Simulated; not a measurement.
# Pb2Pd2O4, a composed functional: a self-consistent calculation at fixed positions

Program: an electronic-structure code (development build), plane waves with its own PAW datasets. The cell is strained, with displaced atoms. It was generated, and needn't be a real material.

## Input

Lengths are in Å, energies in eV and positions fractional. Keys for the starting density, mixing and convergence are left out.

```yaml
crystal:
  lattice:
    - [0.05792, 0.080596, 4.644687]
    - [4.705759, -2.627004, 2.333892]
    - [4.661874, 2.651309, -2.216311]
  atoms:
    - { symbol: Pb, position: [0.01811, 0.749094, 0.245811] }
    - { symbol: Pb, position: [0.984795, 0.248408, 0.750249] }
    - { symbol: Pd, position: [0.499315, 0.998737, 0.499138] }
    - { symbol: Pd, position: [0.513356, 0.497334, 0.006342] }
    - { symbol: O, position: [0.997045, 0.362795, 0.346247] }
    - { symbol: O, position: [0.503573, 0.140078, 0.151502] }
    - { symbol: O, position: [0.990824, 0.656086, 0.633294] }
    - { symbol: O, position: [0.499677, 0.854629, 0.855083] }
kpoints:
  mp_grid: { grid: [5, 4, 4], shift: [0.5, 0.5, 0.5] }
magnetization:
  spin_polarized: false
scf:
  occupations: { method: fermi_dirac }
hamiltonian:
  pseudopotentials: { kind: paw }
  xc:
    exchange: { pbe: { weight: 1.0, kappa: 0.982, mu: 0.2413 } }
    correlation: { pbesol: 1.0 }
basis:
  ecutwfc: 420
```

## Result

- Free energy: -40214.3068 eV per cell, -5026.7884 eV per atom (its zero depends on the PAW datasets)
- Energy extrapolated to zero smearing: -40214.2958 eV per cell
- Valence electrons: 88
- k-points at the start of the run: 40
- Spin: not polarised

Electrons near each atom are the smooth valence density's integral over a sphere (radii in Å: Pb 1.40, Pd 1.40, O 0.95). The spheres may overlap, only waves up to 11 Å⁻¹ are summed, and the values aren't ionic charges.

| Atom | Electrons |
|---|---|
| Pb 1 | 12.11 |
| Pb 2 | 12.05 |
| Pd 3 | 17.70 |
| Pd 4 | 17.53 |
| O 5 | 5.71 |
| O 6 | 5.70 |
| O 7 | 5.68 |
| O 8 | 5.72 |

Long-wave Fourier components of the smooth valence density, as the integral over the cell of the density times exp(-iG·r), in electrons:

| h k l | d, Å | Re | Im |
|---|---|---|---|
| 0 1 1 | 4.683 | -14.1 | 0.55 |
| 0 0 1 | 4.659 | 0.07 | -1.23 |
| 0 1 0 | 4.641 | 0.27 | 0.38 |
| 1 1 0 | 4.200 | -10.5 | -1.02 |
| 1 0 -1 | 4.118 | -9.98 | 0.63 |
| 1 0 0 | 3.570 | -8.62 | 1.34 |
| 1 1 -1 | 3.449 | 8.62 | -1.10 |
| 1 1 1 | 2.870 | 36.8 | -0.96 |
| 1 -1 -1 | 2.809 | 35.6 | -1.24 |
| 1 2 0 | 2.798 | -35.8 | 0.48 |
| 1 0 -2 | 2.756 | -34.9 | 0.84 |
| 0 1 2 | 2.703 | 0.28 | 1.57 |
| 0 2 1 | 2.692 | -0.06 | -0.78 |
| 0 1 -1 | 2.678 | -18.0 | -1.27 |

This state isn't known to be the ground state.
